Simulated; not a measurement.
# KNi4O8, a composed functional: a self-consistent calculation at fixed positions

Program: an electronic-structure code (development build), plane waves with its own PAW datasets. The cell is a known structure type with other elements put in, then strained and with its atoms displaced. It was generated, and needn't be a real material.

## Input

Lengths are in Å, energies in eV and positions fractional. Keys for the starting density, mixing and convergence are left out.

```yaml
crystal:
  lattice:
    - [-0.011444, -0.002861, 3.118294]
    - [5.011772, -4.952399, 1.545455]
    - [4.991376, 4.92056, -1.581967]
  atoms:
    - { symbol: K, position: [0.485191, 0.998571, 0.989217] }
    - { symbol: Ni, position: [0.132291, 0.19151, 0.489787] }
    - { symbol: Ni, position: [0.386648, 0.463501, 0.171031] }
    - { symbol: Ni, position: [0.90492, 0.806643, 0.487383] }
    - { symbol: Ni, position: [0.649548, 0.510194, 0.833576] }
    - { symbol: O, position: [0.554382, 0.309496, 0.38827] }
    - { symbol: O, position: [0.814407, 0.608894, 0.297131] }
    - { symbol: O, position: [0.430905, 0.711659, 0.608197] }
    - { symbol: O, position: [0.16172, 0.399306, 0.679623] }
    - { symbol: O, position: [0.729985, 0.087173, 0.622435] }
    - { symbol: O, position: [0.867503, 0.36779, 0.062118] }
    - { symbol: O, position: [0.198896, 0.947622, 0.333003] }
    - { symbol: O, position: [0.120344, 0.652837, 0.971351] }
kpoints:
  mp_grid: { grid: [6, 3, 3], shift: [0.5, 0.5, 0.5] }
magnetization:
  spin_polarized: false
scf:
  occupations: { method: methfessel_paxton, width: 0.2024 }
  lower_state_search: "off"
hamiltonian:
  pseudopotentials: { kind: paw }
  xc: { exchange: rpbe, correlation: lyp }
basis:
  ecutwfc: 420
```

## Result

- Free energy: -29472.9102 eV per cell, -2267.1469 eV per atom (its zero depends on the PAW datasets)
- Energy extrapolated to zero smearing: -29472.9095 eV per cell
- Valence electrons: 129
- k-points at the start of the run: 27
- Spin: not polarised

Electrons near each atom are the smooth valence density's integral over a sphere (radii in Å: K 1.40, Ni 1.38, O 0.95). The spheres may overlap, only waves up to 11 Å⁻¹ are summed, and the values aren't ionic charges.

| Atom | Electrons |
|---|---|
| K 1 | 7.83 |
| Ni 2 | 18.33 |
| Ni 3 | 18.62 |
| Ni 4 | 18.21 |
| Ni 5 | 17.83 |
| O 6 | 5.64 |
| O 7 | 5.50 |
| O 8 | 5.63 |
| O 9 | 5.49 |
| O 10 | 5.53 |
| O 11 | 5.67 |
| O 12 | 5.49 |
| O 13 | 5.53 |

Long-wave Fourier components of the smooth valence density, as its integral over the cell times exp(-iG·r), in electrons:

| h k l | d, Å | Re | Im |
|---|---|---|---|
| 0 1 0 | 7.048 | -22.8 | -2.77 |
| 0 0 1 | 7.003 | -18.3 | -4.65 |
| 0 1 1 | 5.001 | -29.2 | 0.45 |
| 0 1 -1 | 4.935 | -23.2 | 1.12 |
| 0 2 0 | 3.524 | 9.84 | 4.22 |
| 0 0 2 | 3.502 | 19.3 | 1.92 |
| 0 2 1 | 3.165 | 47.7 | 3.56 |
| 0 1 2 | 3.153 | 20.6 | 3.88 |
| 0 2 -1 | 3.131 | 27.9 | 1.60 |
| 0 1 -2 | 3.119 | 32.8 | -1.55 |
| 1 0 -1 | 2.983 | -10.8 | 4.15 |
| 1 1 -1 | 2.975 | -3.71 | -1.32 |
| 1 0 0 | 2.972 | -0.02 | -0.37 |
| 1 1 0 | 2.971 | 4.12 | 0.03 |

This state isn't known to be the ground state.
